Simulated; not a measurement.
# O6PtK2H6, r2SCAN: a self-consistent calculation at fixed positions

Program: an electronic-structure code (development build), plane waves with its own PAW datasets. The cell is a known structure type with other elements put in, at an estimated volume. It was generated, and needn't be a real material.

## Input

Lengths are in Å, energies in eV and positions fractional. Keys for the starting density, mixing and convergence are left out.

```yaml
crystal:
  lattice:
    - [3.151502, 5.458558, 0.0]
    - [-3.151502, 5.458558, 0.0]
    - [0.0, 0.0, 5.139905]
  atoms:
    - { symbol: O, position: [0.296, 0.727, 0.256] }
    - { symbol: O, position: [0.977, 0.296, 0.256] }
    - { symbol: O, position: [0.727, 0.977, 0.256] }
    - { symbol: O, position: [0.704, 0.273, 0.744] }
    - { symbol: O, position: [0.023, 0.704, 0.744] }
    - { symbol: O, position: [0.273, 0.023, 0.744] }
    - { symbol: Pt, position: [0.0, 0.0, 0.0] }
    - { symbol: K, position: [0.3333, 0.3334, 0.0] }
    - { symbol: K, position: [0.6667, 0.6666, 0.0] }
    - { symbol: H, position: [0.346, 0.803, 0.404] }
    - { symbol: H, position: [0.851, 0.346, 0.404] }
    - { symbol: H, position: [0.803, 0.851, 0.404] }
    - { symbol: H, position: [0.654, 0.197, 0.596] }
    - { symbol: H, position: [0.149, 0.654, 0.596] }
    - { symbol: H, position: [0.197, 0.149, 0.596] }
kpoints:
  mp_grid: { grid: [4, 4, 4], shift: [0.0, 0.0, 0.0] }
magnetization:
  spin_polarized: false
scf:
  occupations: { method: fermi_dirac, width: 0.0143 }
  lower_state_search: "off"
hamiltonian:
  pseudopotentials: { kind: paw }
  xc: r2scan
basis:
  ecutwfc: 500
```

## Result

- Free energy: -19128.2207 eV per cell, -1275.2147 eV per atom (its zero depends on the PAW datasets)
- Energy extrapolated to zero smearing: -19128.2207 eV per cell
- Valence electrons: 78
- k-points at the start of the run: 36
- Spin: not polarised

Electrons near each atom are the smooth valence density's integral over a sphere (radii in Å: O 0.95, Pt 1.40, K 1.40, H 0.66). The spheres may overlap, only waves up to 11 Å⁻¹ are summed, and the values aren't ionic charges.

| Atom | Electrons |
|---|---|
| O 1 | 5.72 |
| O 2 | 5.72 |
| O 3 | 5.72 |
| O 4 | 5.72 |
| O 5 | 5.72 |
| O 6 | 5.72 |
| Pt 7 | 16.52 |
| K 8 | 7.93 |
| K 9 | 7.93 |
| H 10 | 0.91 |
| H 11 | 0.91 |
| H 12 | 0.91 |
| H 13 | 0.91 |
| H 14 | 0.91 |
| H 15 | 0.91 |

Long-wave Fourier components of the smooth valence density, as the integral over the cell of the density times exp(-iG·r), in electrons:

| h k l | d, Å | Re | Im |
|---|---|---|---|
| 0 1 0 | 5.459 | 14.6 | 0.00 |
| 1 0 0 | 5.459 | 14.6 | 0.00 |
| 1 1 0 | 5.459 | 14.6 | 0.00 |
| 0 0 1 | 5.140 | 24.1 | 0.00 |
| 0 1 1 | 3.742 | 8.25 | 0.00 |
| 0 1 -1 | 3.742 | 3.45 | 0.00 |
| 1 0 1 | 3.742 | 8.25 | 0.00 |
| 1 0 -1 | 3.742 | 3.45 | 0.00 |
| 1 1 1 | 3.742 | 3.45 | 0.00 |
| 1 1 -1 | 3.742 | 8.25 | 0.00 |
| 1 -1 0 | 3.151 | 8.25 | 0.00 |
| 1 2 0 | 3.151 | 8.25 | 0.00 |
| 2 1 0 | 3.151 | 8.25 | 0.00 |
| 0 2 0 | 2.729 | -3.23 | 0.00 |

This state isn't known to be the ground state.
